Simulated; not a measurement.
# Yb2Fe4, PBE +U: a self-consistent calculation at fixed positions

Program: an electronic-structure code (development build), plane waves with its own PAW datasets. The cell matches entry 1523019 of the Crystallography Open Database, at 0.987 times its volume per atom.

## Input

Lengths are in Å, energies in eV and positions fractional. Keys for the starting density, mixing and convergence are left out.

```yaml
crystal:
  lattice:
    - [0.0, 3.59998786, 3.59998786]
    - [3.59998786, 0.0, 3.59998786]
    - [3.59998786, 3.59998786, 0.0]
  atoms:
    - { symbol: Yb, position: [0.0, 0.0, 0.0], spin: 1.0 }
    - { symbol: Yb, position: [0.25, 0.25, 0.25], spin: -1.0 }
    - { symbol: Fe, position: [0.625, 0.625, 0.625], spin: 4.0 }
    - { symbol: Fe, position: [0.125, 0.625, 0.625], spin: -4.0 }
    - { symbol: Fe, position: [0.625, 0.625, 0.125], spin: 4.0 }
    - { symbol: Fe, position: [0.625, 0.125, 0.625], spin: -4.0 }
kpoints:
  mp_grid: { grid: [4, 4, 4], shift: [0.0, 0.0, 0.0] }
magnetization:
  spin_polarized: true
scf:
  occupations: { method: fermi_dirac, width: 0.1437 }
hamiltonian:
  pseudopotentials: { kind: paw }
  xc: pbe
  hubbard:
    projectors: all-electron-ortho-atomic
    sites:
      - { species: Fe, l: d, u_eff: 5.47 }
      - { species: Yb, l: f, u_eff: 3.68 }
basis:
  ecutwfc: 420
```

## Result

- Free energy: -45498.5177 eV per cell, -7583.0863 eV per atom (its zero depends on the PAW datasets)
- Energy extrapolated to zero smearing: -45498.3944 eV per cell
- Valence electrons: 112
- k-points at the start of the run: 36 (the crystal's symmetry wasn't imposed)
- Spin: collinear
- Total spin moment of the cell: about 0.0 μB

Electrons near each atom are the smooth valence density's integral over a sphere (radii in Å: Yb 1.40, Fe 1.40). The spheres may overlap, only waves up to 11 Å⁻¹ are summed, and the values aren't ionic charges. The spin moments are the program's own, from other spheres that don't overlap.

| Atom | Electrons | Spin moment, μB |
|---|---|---|
| Yb 1 | 22.37 | 0.00 |
| Yb 2 | 22.37 | 0.00 |
| Fe 3 | 15.75 | 2.75 |
| Fe 4 | 15.75 | -2.75 |
| Fe 5 | 15.75 | 2.75 |
| Fe 6 | 15.75 | -2.75 |

Long-wave Fourier components of the smooth valence density, as its integral over the cell times exp(-iG·r), in electrons:

| h k l | d, Å | Re | Im |
|---|---|---|---|
| 0 0 1 | 4.157 | 0.54 | -0.54 |
| 0 1 0 | 4.157 | 0.54 | -0.54 |
| 1 0 0 | 4.157 | 0.54 | -0.54 |
| 1 1 1 | 4.157 | 0.54 | 0.54 |
| 1 -1 0 | 2.546 | 29.6 | 0.00 |
| 0 1 -1 | 2.546 | 29.6 | 0.00 |
| 1 0 -1 | 2.546 | 29.6 | 0.00 |
| 1 2 1 | 2.546 | 29.6 | 0.00 |
| 2 1 1 | 2.546 | 29.6 | 0.00 |
| 1 1 2 | 2.546 | 29.6 | 0.00 |
| 0 1 2 | 2.171 | 25.8 | 25.8 |
| 0 2 1 | 2.171 | 25.8 | 25.8 |
| 1 0 2 | 2.171 | 25.8 | 25.8 |
| 1 1 -1 | 2.171 | 25.8 | -25.8 |

This state isn't known to be the ground state.
